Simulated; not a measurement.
# Gd2S6Pr2, PBE: a self-consistent calculation at fixed positions

Program: an electronic-structure code (development build), plane waves with its own PAW datasets. The cell is a known structure type with other elements put in, at an estimated volume. It was generated, and needn't be a real material.

## Input

Lengths are in Å, energies in eV and positions fractional. Keys for the starting density, mixing and convergence are left out.

```yaml
crystal:
  lattice:
    - [3.92086394, 0.0, 0.0]
    - [1.96043147, -6.31127276, 0.0]
    - [0.0, 0.0, -9.50688009]
  atoms:
    - { symbol: Gd, position: [0.0, 0.0, 0.0], spin: 7.0 }
    - { symbol: Gd, position: [0.0, 0.0, 0.5], spin: 7.0 }
    - { symbol: S, position: [0.3585, 0.283, 0.9389], spin: 0.0 }
    - { symbol: S, position: [0.6415, 0.717, 0.4389], spin: 0.0 }
    - { symbol: S, position: [0.6415, 0.717, 0.0611], spin: 0.0 }
    - { symbol: S, position: [0.3585, 0.283, 0.5611], spin: 0.0 }
    - { symbol: S, position: [0.0835, 0.833, 0.75], spin: 0.0 }
    - { symbol: S, position: [0.9165, 0.167, 0.25], spin: 0.0 }
    - { symbol: Pr, position: [0.74651, 0.50698, 0.75], spin: 2.0 }
    - { symbol: Pr, position: [0.25349, 0.49302, 0.25], spin: 2.0 }
kpoints:
  mp_grid: { grid: [5, 3, 2], shift: [0.5, 0.5, 0.0] }
magnetization:
  spin_polarized: true
scf:
  occupations: { method: gaussian, width: 0.0126 }
hamiltonian:
  pseudopotentials: { kind: paw }
  xc: pbe
basis:
  ecutwfc: 420
```

## Result

- Free energy: -37966.3048 eV per cell, -3796.6305 eV per atom (its zero depends on the PAW datasets)
- Energy extrapolated to zero smearing: -37966.3048 eV per cell
- Valence electrons: 98
- k-points at the start of the run: 16 (the crystal's symmetry wasn't imposed)
- Spin: collinear
- Total spin moment of the cell: about 18.0 μB

Electrons near each atom are the smooth valence density's integral over a sphere (radii in Å: Gd 1.40, S 1.32, Pr 1.40). The spheres may overlap, only waves up to 11 Å⁻¹ are summed, and the values aren't ionic charges. The spin moments are the program's own, from other spheres that don't overlap.

| Atom | Electrons | Spin moment, μB |
|---|---|---|
| Gd 1 | 15.83 | 6.85 |
| Gd 2 | 15.83 | 6.85 |
| S 3 | 5.38 | -0.04 |
| S 4 | 5.38 | -0.04 |
| S 5 | 5.38 | -0.04 |
| S 6 | 5.38 | -0.04 |
| S 7 | 5.49 | -0.03 |
| S 8 | 5.49 | -0.03 |
| Pr 9 | 10.32 | 2.01 |
| Pr 10 | 10.32 | 2.01 |

Long-wave Fourier components of the smooth valence density, as its integral over the cell times exp(-iG·r), in electrons:

| h k l | d, Å | Re | Im |
|---|---|---|---|
| 0 1 0 | 6.311 | 11.1 | 0.00 |
| 0 1 1 | 5.258 | -2.14 | 0.00 |
| 0 1 -1 | 5.258 | 2.14 | 0.00 |
| 0 0 2 | 4.753 | 14.0 | 0.00 |
| 0 1 2 | 3.797 | 33.5 | 0.00 |
| 0 1 -2 | 3.797 | 33.5 | 0.00 |
| 1 0 0 | 3.744 | 21.2 | 0.00 |
| 1 1 0 | 3.744 | 21.2 | 0.00 |
| 1 0 1 | 3.484 | -6.14 | 0.00 |
| 1 0 -1 | 3.484 | 6.14 | 0.00 |
| 1 1 1 | 3.484 | 6.14 | 0.00 |
| 1 1 -1 | 3.484 | -6.14 | 0.00 |
| 0 2 0 | 3.156 | 20.1 | 0.00 |
| 0 2 1 | 2.995 | -5.23 | 0.00 |

This state isn't known to be the ground state. An open f shell has many self-consistent states, and a run often ends in a higher one.
